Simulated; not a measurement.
# Eu2Os3B5, r2SCAN: a self-consistent calculation at fixed positions

Program: an electronic-structure code (development build), plane waves with its own PAW datasets. The cell is strained, with displaced atoms. It was generated, and needn't be a real material.

## Input

Lengths are in Å, energies in eV and positions fractional. Keys for the starting density, mixing and convergence are left out.

```yaml
crystal:
  lattice:
    - [-0.051391, 4.095733, 0.041822]
    - [0.606903, -2.001461, 5.357147]
    - [6.57822, -2.131562, -0.09343]
  atoms:
    - { symbol: Eu, position: [0.051721, 0.435568, 0.23053] }
    - { symbol: Eu, position: [0.384588, 0.560979, 0.770491] }
    - { symbol: Os, position: [0.882583, 0.856803, 0.407271] }
    - { symbol: Os, position: [0.604106, 0.133735, 0.593872] }
    - { symbol: B, position: [0.480925, 0.068368, 0.877105] }
    - { symbol: B, position: [0.522834, 0.926045, 0.122092] }
    - { symbol: Os, position: [0.993156, 0.999288, 0.989406] }
    - { symbol: B, position: [0.730058, 0.502659, 0.504595] }
    - { symbol: B, position: [0.360536, 0.98161, 0.317723] }
    - { symbol: B, position: [0.060994, 0.016557, 0.682026] }
kpoints:
  mp_grid: { grid: [5, 4, 3], shift: [0.0, 0.0, 0.0] }
magnetization:
  spin_polarized: false
scf:
  occupations: { method: gaussian, width: 0.0142 }
  lower_state_search: standard
hamiltonian:
  pseudopotentials: { kind: paw }
  xc: r2scan
basis:
  ecutwfc: 500
```

## Result

- Free energy: -52526.0515 eV per cell, -5252.6051 eV per atom (its zero depends on the PAW datasets)
- Energy extrapolated to zero smearing: -52526.0511 eV per cell
- Valence electrons: 97
- k-points at the start of the run: 31
- Spin: not polarised

Electrons near each atom are the smooth valence density's integral over a sphere (radii in Å: Eu 1.40, Os 1.40, B 1.15). The spheres may overlap, only waves up to 11 Å⁻¹ are summed, and the values aren't ionic charges.

| Atom | Electrons |
|---|---|
| Eu 1 | 14.72 |
| Eu 2 | 14.74 |
| Os 3 | 15.42 |
| Os 4 | 15.42 |
| B 5 | 3.37 |
| B 6 | 3.27 |
| Os 7 | 15.19 |
| B 8 | 3.20 |
| B 9 | 3.24 |
| B 10 | 3.30 |

Long-wave Fourier components of the smooth valence density, as its integral over the cell times exp(-iG·r), in electrons:

| h k l | d, Å | Re | Im |
|---|---|---|---|
| 0 0 1 | 6.521 | -6.85 | 1.10 |
| 0 1 0 | 5.383 | 11.6 | 0.44 |
| 0 1 1 | 4.364 | 1.87 | 0.68 |
| 0 1 -1 | 3.967 | -2.76 | -1.32 |
| 1 -1 -1 | 3.709 | 9.61 | 3.52 |
| 1 0 0 | 3.704 | 9.40 | 3.20 |
| 1 0 -1 | 3.686 | 5.27 | 11.4 |
| 1 -1 0 | 3.593 | 5.21 | 10.6 |
| 0 0 2 | 3.260 | -2.90 | 1.33 |
| 1 -1 -2 | 2.950 | 10.7 | -34.2 |
| 0 1 2 | 2.917 | 13.7 | 1.22 |
| 1 0 1 | 2.896 | 10.6 | -31.5 |
| 1 0 -2 | 2.870 | 5.19 | 7.82 |
| 1 -1 1 | 2.781 | 4.85 | 10.2 |

This state isn't known to be the ground state.
